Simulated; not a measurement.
# K4H4O4Ta2C2, r2SCAN: a self-consistent calculation at fixed positions

Program: an electronic-structure code (development build), plane waves with its own PAW datasets. The cell is a stack of two films. It was generated, and needn't be a real material.

## Input

Lengths are in Å, energies in eV and positions fractional. Keys for the starting density, mixing and convergence are left out.

```yaml
crystal:
  lattice:
    - [7.504338, -0.004974, 0.012039]
    - [-0.32817, 3.495664, -0.007458]
    - [0.015464, -0.019054, 9.639802]
  atoms:
    - { symbol: K, position: [0.38319, 0.562937, 0.107843] }
    - { symbol: K, position: [0.760643, 0.063634, 0.080236] }
    - { symbol: K, position: [0.146931, 0.083041, 0.444363] }
    - { symbol: K, position: [0.735211, 0.601592, 0.471323] }
    - { symbol: H, position: [0.41149, 0.689651, 0.497945] }
    - { symbol: H, position: [0.458542, 0.196146, 0.410202] }
    - { symbol: H, position: [0.092924, 0.985386, 0.051708] }
    - { symbol: H, position: [0.033803, 0.459255, 0.130553] }
    - { symbol: O, position: [0.350662, 0.58602, 0.600033] }
    - { symbol: O, position: [0.535493, 0.073716, 0.316006] }
    - { symbol: O, position: [0.882125, 0.072729, 0.663878] }
    - { symbol: O, position: [0.995826, 0.594541, 0.240035] }
    - { symbol: Ta, position: [0.14166, 0.192768, 0.82647] }
    - { symbol: Ta, position: [0.572953, 0.344863, 0.773546] }
    - { symbol: C, position: [0.264697, 0.744192, 0.912104] }
    - { symbol: C, position: [0.705638, 0.972981, 0.86103] }
kpoints:
  mp_grid: { grid: [3, 5, 2], shift: [0.0, 0.0, 0.5] }
magnetization:
  spin_polarized: false
scf:
  occupations: { method: fermi_dirac }
  lower_state_search: "off"
hamiltonian:
  pseudopotentials: { kind: paw }
  xc: r2scan
basis:
  ecutwfc: 500
```

## Result

- Free energy: -28890.3556 eV per cell, -1805.6472 eV per atom (its zero depends on the PAW datasets)
- Energy extrapolated to zero smearing: -28890.2942 eV per cell
- Valence electrons: 98
- k-points at the start of the run: 15
- Spin: not polarised

Electrons near each atom are the smooth valence density's integral over a sphere (radii in Å: K 1.40, H 0.66, O 0.95, Ta 1.40, C 1.06). The spheres may overlap, only waves up to 11 Å⁻¹ are summed, and the values aren't ionic charges.

| Atom | Electrons |
|---|---|
| K 1 | 8.01 |
| K 2 | 8.03 |
| K 3 | 7.86 |
| K 4 | 7.89 |
| H 5 | 0.75 |
| H 6 | 0.71 |
| H 7 | 0.54 |
| H 8 | 0.67 |
| O 9 | 5.63 |
| O 10 | 5.60 |
| O 11 | 5.45 |
| O 12 | 5.58 |
| Ta 13 | 10.92 |
| Ta 14 | 11.06 |
| C 15 | 3.66 |
| C 16 | 3.72 |

Long-wave Fourier components of the smooth valence density, as its integral over the cell times exp(-iG·r), in electrons:

| h k l | d, Å | Re | Im |
|---|---|---|---|
| 0 0 1 | 9.640 | 0.90 | 9.46 |
| 1 0 0 | 7.471 | -4.58 | -0.41 |
| 1 0 1 | 5.913 | 1.07 | -3.84 |
| 1 0 -1 | 5.897 | -2.80 | 0.22 |
| 0 0 2 | 4.820 | -5.33 | 4.21 |
| 1 0 2 | 4.055 | 5.37 | -1.35 |
| 1 0 -2 | 4.045 | -3.34 | -2.57 |
| 2 0 0 | 3.736 | -4.68 | -7.27 |
| 0 1 0 | 3.495 | 2.14 | -8.76 |
| 2 0 1 | 3.486 | 4.14 | -7.39 |
| 2 0 -1 | 3.480 | -8.16 | 6.01 |
| 0 1 -1 | 3.290 | -8.52 | -3.92 |
| 1 -1 0 | 3.287 | 7.47 | 7.02 |
| 0 1 1 | 3.282 | 12.6 | -0.90 |

This state isn't known to be the ground state.
